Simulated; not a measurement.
# Pb2Ru4Dy4, PBE: a self-consistent calculation at fixed positions

Program: an electronic-structure code (development build), plane waves with its own PAW datasets. The cell is a known structure type with other elements put in, then strained and with its atoms displaced. It was generated, and needn't be a real material.

## Input

Lengths are in Å, energies in eV and positions fractional. Keys for the starting density, mixing and convergence are left out.

```yaml
crystal:
  lattice:
    - [7.66547, 0.068877, -0.096661]
    - [0.068877, 7.552274, 0.004231]
    - [-0.047072, 0.002061, 3.608016]
  atoms:
    - { symbol: Pb, position: [0.980992, 0.005511, 0.992105] }
    - { symbol: Pb, position: [0.489748, 0.495832, 0.026428] }
    - { symbol: Ru, position: [0.380541, 0.8953, 0.998507] }
    - { symbol: Ru, position: [0.126485, 0.382095, 0.954151] }
    - { symbol: Ru, position: [0.623327, 0.128128, 0.016822] }
    - { symbol: Ru, position: [0.869134, 0.618043, 0.965149] }
    - { symbol: Dy, position: [0.167937, 0.663981, 0.4968] }
    - { symbol: Dy, position: [0.329842, 0.159852, 0.483912] }
    - { symbol: Dy, position: [0.824135, 0.340636, 0.478005] }
    - { symbol: Dy, position: [0.679058, 0.835738, 0.494552] }
kpoints:
  mp_grid: { grid: [3, 3, 5], shift: [0.0, 0.0, 0.5] }
magnetization:
  spin_polarized: false
scf:
  occupations: { method: fermi_dirac }
  lower_state_search: "off"
hamiltonian:
  pseudopotentials: { kind: paw }
  xc: pbe
basis:
  ecutwfc: 420
```

## Result

- Free energy: -89736.1100 eV per cell, -8973.6110 eV per atom (its zero depends on the PAW datasets)
- Energy extrapolated to zero smearing: -89734.7636 eV per cell
- Valence electrons: 172
- k-points at the start of the run: 23
- Spin: not polarised

Electrons near each atom are the smooth valence density's integral over a sphere (radii in Å: Pb 1.40, Ru 1.40, Dy 1.40). The spheres may overlap, only waves up to 11 Å⁻¹ are summed, and the values aren't ionic charges.

| Atom | Electrons |
|---|---|
| Pb 1 | 12.14 |
| Pb 2 | 12.14 |
| Ru 3 | 15.18 |
| Ru 4 | 15.17 |
| Ru 5 | 15.22 |
| Ru 6 | 15.21 |
| Dy 7 | 18.06 |
| Dy 8 | 18.15 |
| Dy 9 | 18.12 |
| Dy 10 | 18.11 |

Long-wave Fourier components of the smooth valence density, as its integral over the cell times exp(-iG·r), in electrons:

| h k l | d, Å | Re | Im |
|---|---|---|---|
| 1 0 0 | 7.663 | -0.46 | 2.13 |
| 0 1 0 | 7.551 | 0.06 | -1.82 |
| 1 1 0 | 5.428 | -23.7 | 2.45 |
| 1 -1 0 | 5.330 | -21.6 | -1.59 |
| 2 0 0 | 3.831 | -15.3 | 3.50 |
| 0 2 0 | 3.776 | -3.19 | -0.51 |
| 0 0 1 | 3.607 | 4.90 | -0.66 |
| 2 1 0 | 3.442 | 10.7 | 1.94 |
| 1 2 0 | 3.411 | -14.0 | -2.35 |
| 2 -1 0 | 3.392 | -8.70 | 3.75 |
| 1 -2 0 | 3.363 | 12.8 | -1.64 |
| 1 0 -1 | 3.296 | -3.25 | -5.72 |
| 0 1 1 | 3.257 | -1.81 | -4.64 |
| 0 1 -1 | 3.253 | 3.16 | 0.63 |

This state isn't known to be the ground state.
